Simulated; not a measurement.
# Cl4Be2Br, a composed functional: a self-consistent calculation at fixed positions

Program: an electronic-structure code (development build), plane waves with its own PAW datasets. The cell is a crystal's, with a point defect. It was generated, and needn't be a real material.

## Input

Lengths are in Å, energies in eV and positions fractional. Keys for the starting density, mixing and convergence are left out.

```yaml
crystal:
  lattice:
    - [0.069513, -0.026633, 5.513421]
    - [5.789421, 0.015355, 0.070284]
    - [2.8742, 5.155036, -2.746553]
  atoms:
    - { symbol: Cl, position: [0.096424, 0.099854, 0.231087] }
    - { symbol: Cl, position: [0.90182, 0.893776, 0.808479] }
    - { symbol: Cl, position: [0.389057, 0.318893, 0.771307] }
    - { symbol: Cl, position: [0.575314, 0.665466, 0.246324] }
    - { symbol: Be, position: [0.239351, 0.00874, 0.009831] }
    - { symbol: Be, position: [0.719343, 0.99384, 0.984734] }
    - { symbol: Br, position: [0.872636, 0.478916, 0.760541] }
kpoints:
  mp_grid: { grid: [4, 4, 4], shift: [0.5, 0.0, 0.0] }
magnetization:
  spin_polarized: false
scf:
  occupations: { method: fermi_dirac }
  lower_state_search: "off"
hamiltonian:
  pseudopotentials: { kind: paw }
  xc: { exchange: rpw86, correlation: lyp }
total_charge: -1
basis:
  ecutwfc: 420
```

## Result

- Free energy: -7391.9361 eV per cell, -1055.9909 eV per atom (its zero depends on the PAW datasets)
- Energy extrapolated to zero smearing: -7391.9360 eV per cell
- Valence electrons: 40
- k-points at the start of the run: 32
- Spin: not polarised

Electrons near each atom are the smooth valence density's integral over a sphere (radii in Å: Cl 1.28, Be 1.31, Br 1.40). The spheres may overlap, only waves up to 11 Å⁻¹ are summed, and the values aren't ionic charges.

| Atom | Electrons |
|---|---|
| Cl 1 | 6.33 |
| Cl 2 | 6.39 |
| Cl 3 | 6.31 |
| Cl 4 | 6.28 |
| Be 5 | 2.10 |
| Be 6 | 2.01 |
| Br 7 | 6.42 |

Long-wave Fourier components of the smooth valence density, as its integral over the cell times exp(-iG·r), in electrons:

| h k l | d, Å | Re | Im |
|---|---|---|---|
| 0 0 1 | 5.134 | 6.17 | 5.05 |
| 0 1 1 | 5.054 | 7.60 | -4.91 |
| 0 1 0 | 5.030 | 0.70 | -0.79 |
| 1 0 -1 | 4.876 | 5.52 | -3.40 |
| 1 0 0 | 4.837 | 3.39 | 2.65 |
| 1 1 0 | 4.042 | -0.79 | -3.79 |
| 1 -1 -1 | 3.943 | -4.70 | 3.08 |
| 1 1 -1 | 3.181 | 12.1 | 4.53 |
| 1 1 1 | 3.171 | -11.6 | -2.30 |
| 1 -1 -2 | 3.144 | -11.1 | -0.55 |
| 1 -1 0 | 3.111 | 11.3 | -1.70 |
| 0 1 2 | 2.953 | 1.25 | 1.56 |
| 0 1 -1 | 2.939 | -0.96 | 2.87 |
| 1 0 -2 | 2.921 | 0.26 | -2.03 |

This state isn't known to be the ground state.
